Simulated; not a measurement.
# Te4Ti4LuSe2Na, PBEsol: a self-consistent calculation at fixed positions

Program: an electronic-structure code (development build), plane waves with its own PAW datasets. The cell is a stack of two films. It was generated, and needn't be a real material.

## Input

Lengths are in Å, energies in eV and positions fractional. Keys for the starting density, mixing and convergence are left out.

```yaml
crystal:
  lattice:
    - [3.865047, -0.056769, 0.001395]
    - [-2.034382, 7.207068, -0.053724]
    - [0.003586, -0.075932, 9.987349]
  atoms:
    - { symbol: Te, position: [0.178125, 0.255075, 0.21521], spin: 0.0 }
    - { symbol: Te, position: [0.568311, 0.048499, 0.521052], spin: 0.0 }
    - { symbol: Te, position: [0.40488, 0.762186, 0.184319], spin: 0.0 }
    - { symbol: Te, position: [0.907333, 0.599924, 0.464133], spin: 0.0 }
    - { symbol: Ti, position: [0.57697, 0.158329, 0.059247], spin: 1.0 }
    - { symbol: Ti, position: [0.942404, 0.919549, 0.351291], spin: -1.0 }
    - { symbol: Ti, position: [0.814153, 0.524735, 0.20896], spin: 1.0 }
    - { symbol: Ti, position: [0.222035, 0.301566, 0.505549], spin: -1.0 }
    - { symbol: Lu, position: [0.92102, 0.851538, 0.645363], spin: 0.0 }
    - { symbol: Se, position: [0.291513, 0.61266, 0.741493], spin: 0.0 }
    - { symbol: Se, position: [0.011312, 0.020727, 0.886135], spin: 0.0 }
    - { symbol: Na, position: [0.596177, 0.312916, 0.824422], spin: 0.0 }
kpoints:
  mp_grid: { grid: [5, 3, 2], shift: [0.0, 0.5, 0.5] }
magnetization:
  spin_polarized: true
scf:
  occupations: { method: cold, width: 0.0533 }
hamiltonian:
  pseudopotentials: { kind: paw }
  xc: pbesol
basis:
  ecutwfc: 420
```

## Result

- Free energy: -64442.1696 eV per cell, -5370.1808 eV per atom (its zero depends on the PAW datasets)
- Energy extrapolated to zero smearing: -64442.1710 eV per cell
- Valence electrons: 178
- k-points at the start of the run: 15
- Spin: collinear
- Total spin moment of the cell: about 0.2 μB

Electrons near each atom are the smooth valence density's integral over a sphere (radii in Å: Te 1.40, Ti 1.40, Lu 1.40, Se 1.40, Na 1.40). The spheres may overlap, only waves up to 11 Å⁻¹ are summed, and the values aren't ionic charges. The spin moments are the program's own, from other spheres that don't overlap.

| Atom | Electrons | Spin moment, μB |
|---|---|---|
| Te 1 | 14.45 | 0.00 |
| Te 2 | 14.55 | 0.00 |
| Te 3 | 14.35 | -0.01 |
| Te 4 | 14.44 | 0.01 |
| Ti 5 | 10.95 | 0.93 |
| Ti 6 | 11.14 | -0.43 |
| Ti 7 | 11.13 | 0.46 |
| Ti 8 | 10.84 | -0.88 |
| Lu 9 | 23.32 | -0.06 |
| Se 10 | 15.02 | 0.01 |
| Se 11 | 15.05 | -0.04 |
| Na 12 | 8.36 | 0.02 |

Long-wave Fourier components of the smooth valence density, as its integral over the cell times exp(-iG·r), in electrons:

| h k l | d, Å | Re | Im |
|---|---|---|---|
| 0 0 1 | 9.986 | -24.9 | -1.64 |
| 0 1 0 | 7.176 | 17.9 | 10.4 |
| 0 1 -1 | 5.869 | 11.9 | -28.5 |
| 0 1 1 | 5.787 | -10.8 | -8.03 |
| 0 0 2 | 4.993 | -12.6 | -17.5 |
| 0 1 -2 | 4.128 | 4.29 | -20.5 |
| 0 1 2 | 4.070 | 32.4 | -18.4 |
| 1 -1 0 | 3.758 | 17.4 | -8.04 |
| 1 0 0 | 3.704 | 20.2 | 1.40 |
| 0 2 0 | 3.588 | -3.91 | -4.30 |
| 1 -1 1 | 3.522 | -6.48 | 15.0 |
| 1 -1 -1 | 3.513 | -8.34 | -3.83 |
| 1 0 -1 | 3.477 | -15.7 | -12.8 |
| 1 0 1 | 3.469 | -18.2 | -0.29 |

This state isn't known to be the ground state.
